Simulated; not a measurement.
# Sb2Te3, a composed functional: a self-consistent calculation at fixed positions

Program: an electronic-structure code (development build), plane waves with its own PAW datasets. The cell is strained, with displaced atoms. It was generated, and needn't be a real material.

## Input

Lengths are in Å, energies in eV and positions fractional. Keys for the starting density, mixing and convergence are left out.

```yaml
crystal:
  lattice:
    - [2.152246, 3.766653, -0.01605]
    - [-2.155275, 3.768402, -0.003011]
    - [-0.030036, -2.537888, 10.284605]
  atoms:
    - { symbol: Sb, position: [0.38058, 0.361531, 0.183692] }
    - { symbol: Sb, position: [0.570575, 0.612209, 0.810984] }
    - { symbol: Te, position: [0.769918, 0.768927, 0.353853] }
    - { symbol: Te, position: [0.232974, 0.255075, 0.667579] }
    - { symbol: Te, position: [0.959863, 0.012768, 0.007767] }
kpoints:
  mp_grid: { grid: [5, 5, 2], shift: [0.5, 0.5, 0.0] }
magnetization:
  spin_polarized: false
scf:
  occupations: { method: methfessel_paxton, width: 0.049 }
  lower_state_search: "off"
hamiltonian:
  pseudopotentials: { kind: paw }
  xc: { exchange: r2scan, correlation: pbe }
basis:
  ecutwfc: 500
```

## Result

- Free energy: -33980.7237 eV per cell, -6796.1447 eV per atom (its zero depends on the PAW datasets)
- Energy extrapolated to zero smearing: -33980.7237 eV per cell
- Valence electrons: 78
- k-points at the start of the run: 26
- Spin: not polarised

Electrons near each atom are the smooth valence density's integral over a sphere (radii in Å: Sb 1.40, Te 1.40). The spheres may overlap, only waves up to 11 Å⁻¹ are summed, and the values aren't ionic charges.

| Atom | Electrons |
|---|---|
| Sb 1 | 12.87 |
| Sb 2 | 12.94 |
| Te 3 | 14.02 |
| Te 4 | 14.12 |
| Te 5 | 14.11 |

Long-wave Fourier components of the smooth valence density, as the integral over the cell of the density times exp(-iG·r), in electrons:

| h k l | d, Å | Re | Im |
|---|---|---|---|
| 0 0 1 | 10.278 | 9.43 | 0.53 |
| 0 0 2 | 5.139 | -13.8 | -0.40 |
| 1 1 -1 | 3.742 | 3.23 | -1.42 |
| 0 1 0 | 3.715 | -2.47 | -2.12 |
| 1 0 0 | 3.708 | -3.50 | 0.15 |
| 1 1 0 | 3.655 | -7.10 | 4.54 |
| 1 0 -1 | 3.639 | -5.06 | 2.64 |
| 0 1 -1 | 3.633 | -0.20 | 0.31 |
| 0 0 3 | 3.426 | 12.3 | -6.52 |
| 1 1 -2 | 3.392 | 5.24 | 0.05 |
| 0 1 1 | 3.369 | 8.99 | -5.44 |
| 1 0 1 | 3.353 | 9.85 | -1.84 |
| 1 0 -2 | 3.208 | 44.5 | 7.73 |
| 1 1 1 | 3.208 | 40.7 | 3.63 |

This state isn't known to be the ground state.
